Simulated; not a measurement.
# Se4In2Zn, PBE: a self-consistent calculation at fixed positions

Program: an electronic-structure code (development build), plane waves with its own PAW datasets. The cell is strained, with displaced atoms. It was generated, and needn't be a real material.

## Input

Lengths are in Å, energies in eV and positions fractional. Keys for the starting density, mixing and convergence are left out.

```yaml
crystal:
  lattice:
    - [4.4e-05, 5.63815, 0.003159]
    - [5.646788, 4.4e-05, 0.001642]
    - [2.821775, 2.815938, -5.643542]
  atoms:
    - { symbol: Se, position: [0.34803, 0.396747, 0.728168] }
    - { symbol: Se, position: [0.614787, 0.088085, 0.258529] }
    - { symbol: Se, position: [0.900714, 0.8637, 0.745592] }
    - { symbol: Se, position: [0.130565, 0.657155, 0.248901] }
    - { symbol: In, position: [0.745601, 0.236061, 0.502221] }
    - { symbol: Zn, position: [0.01029, 0.997166, 0.009067] }
    - { symbol: In, position: [0.491381, 0.490914, 0.007932] }
kpoints:
  mp_grid: { grid: [4, 4, 3], shift: [0.0, 0.0, 0.0] }
magnetization:
  spin_polarized: false
scf:
  occupations: { method: fermi_dirac }
  lower_state_search: "off"
hamiltonian:
  pseudopotentials: { kind: paw }
  xc: pbe
basis:
  ecutwfc: 420
```

## Result

- Free energy: -36394.7287 eV per cell, -5199.2470 eV per atom (its zero depends on the PAW datasets)
- Energy extrapolated to zero smearing: -36394.7285 eV per cell
- Valence electrons: 102
- k-points at the start of the run: 26
- Spin: not polarised

Electrons near each atom are the smooth valence density's integral over a sphere (radii in Å: Se 1.40, In 1.40, Zn 1.40). The spheres may overlap, only waves up to 11 Å⁻¹ are summed, and the values aren't ionic charges.

| Atom | Electrons |
|---|---|
| Se 1 | 15.09 |
| Se 2 | 15.15 |
| Se 3 | 15.12 |
| Se 4 | 15.17 |
| In 5 | 11.59 |
| Zn 6 | 11.50 |
| In 7 | 11.56 |

Long-wave Fourier components of the smooth valence density, as the integral over the cell of the density times exp(-iG·r), in electrons:

| h k l | d, Å | Re | Im |
|---|---|---|---|
| 0 0 1 | 5.646 | 7.56 | -1.08 |
| 0 1 0 | 5.052 | 3.09 | -4.28 |
| 0 1 1 | 5.049 | 1.92 | 5.13 |
| 1 0 0 | 5.047 | 1.98 | 4.88 |
| 1 0 1 | 5.042 | 3.56 | -6.58 |
| 1 1 1 | 3.990 | 8.94 | -2.56 |
| 1 -1 0 | 3.990 | 8.86 | 0.64 |
| 1 1 0 | 3.260 | 24.8 | 46.5 |
| 1 -1 -1 | 3.259 | 24.4 | -45.4 |
| 1 -1 1 | 3.258 | 22.7 | 42.0 |
| 1 1 2 | 3.256 | 27.4 | -45.5 |
| 0 1 -1 | 3.133 | -1.21 | 13.4 |
| 1 0 -1 | 3.132 | 0.62 | -11.4 |
| 0 1 2 | 3.131 | -1.37 | -10.4 |

This state isn't known to be the ground state.
